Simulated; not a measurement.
# Hf2V4, a composed functional: a self-consistent calculation at fixed positions

Program: an electronic-structure code (development build), plane waves with its own PAW datasets. The cell is a known structure type with other elements put in, at an estimated volume. It was generated, and needn't be a real material.

## Input

Lengths are in Å, energies in eV and positions fractional. Keys for the starting density, mixing and convergence are left out.

```yaml
crystal:
  lattice:
    - [0.0, 3.62308409, 3.62308409]
    - [3.62308409, 0.0, 3.62308409]
    - [3.62308409, 3.62308409, 0.0]
  atoms:
    - { symbol: Hf, position: [0.0, 0.0, 0.0] }
    - { symbol: Hf, position: [0.25, 0.25, 0.25] }
    - { symbol: V, position: [0.625, 0.625, 0.625], spin: 2.0 }
    - { symbol: V, position: [0.125, 0.625, 0.625], spin: -2.0 }
    - { symbol: V, position: [0.625, 0.625, 0.125], spin: 2.0 }
    - { symbol: V, position: [0.625, 0.125, 0.625], spin: -2.0 }
kpoints:
  mp_grid: { grid: [4, 4, 4], shift: [0, 0, 0] }
magnetization:
  spin_polarized: true
scf:
  occupations: { method: methfessel_paxton, width: 0.0206 }
hamiltonian:
  pseudopotentials: { kind: paw }
  xc:
    exchange: pbe
    correlation: pbe
    exx: { coeff: 0.332, omega: 0.187 }
basis:
  ecutwfc: 420
```

## Result

- Free energy: -43085.6847 eV per cell, -7180.9474 eV per atom (its zero depends on the PAW datasets)
- Energy extrapolated to zero smearing: -43085.6847 eV per cell
- Valence electrons: 104
- k-points at the start of the run: 18
- Spin: collinear
- Total spin moment of the cell: about 2.1 μB

Electrons near each atom are the smooth valence density's integral over a sphere (radii in Å: Hf 1.40, V 1.40). The spheres may overlap, only waves up to 11 Å⁻¹ are summed, and the values aren't ionic charges. The spin moments are the program's own, from other spheres that don't overlap.

| Atom | Electrons | Spin moment, μB |
|---|---|---|
| Hf 1 | 24.03 | 0.14 |
| Hf 2 | 24.03 | 0.14 |
| V 3 | 12.52 | 2.05 |
| V 4 | 12.54 | -1.48 |
| V 5 | 12.52 | 2.05 |
| V 6 | 12.54 | -1.48 |

Long-wave Fourier components of the smooth valence density, as its integral over the cell times exp(-iG·r), in electrons:

| h k l | d, Å | Re | Im |
|---|---|---|---|
| 0 1 0 | 4.184 | 6.39 | -6.39 |
| 1 0 0 | 4.184 | 6.39 | -6.39 |
| 0 0 1 | 4.184 | 6.31 | -6.31 |
| 1 1 1 | 4.184 | 6.31 | 6.31 |
| 1 1 0 | 3.623 | 0.00 | 0.12 |
| 1 -1 0 | 2.562 | 30.9 | 0.00 |
| 0 1 -1 | 2.562 | 30.9 | 0.00 |
| 1 0 -1 | 2.562 | 30.9 | 0.00 |
| 1 2 1 | 2.562 | 30.9 | 0.00 |
| 2 1 1 | 2.562 | 30.9 | 0.00 |
| 1 1 2 | 2.562 | 30.7 | 0.00 |
| 0 2 1 | 2.185 | 22.1 | 22.1 |
| 1 1 -1 | 2.185 | 22.0 | -22.0 |
| 1 2 0 | 2.185 | 22.1 | 22.1 |

This state isn't known to be the ground state.
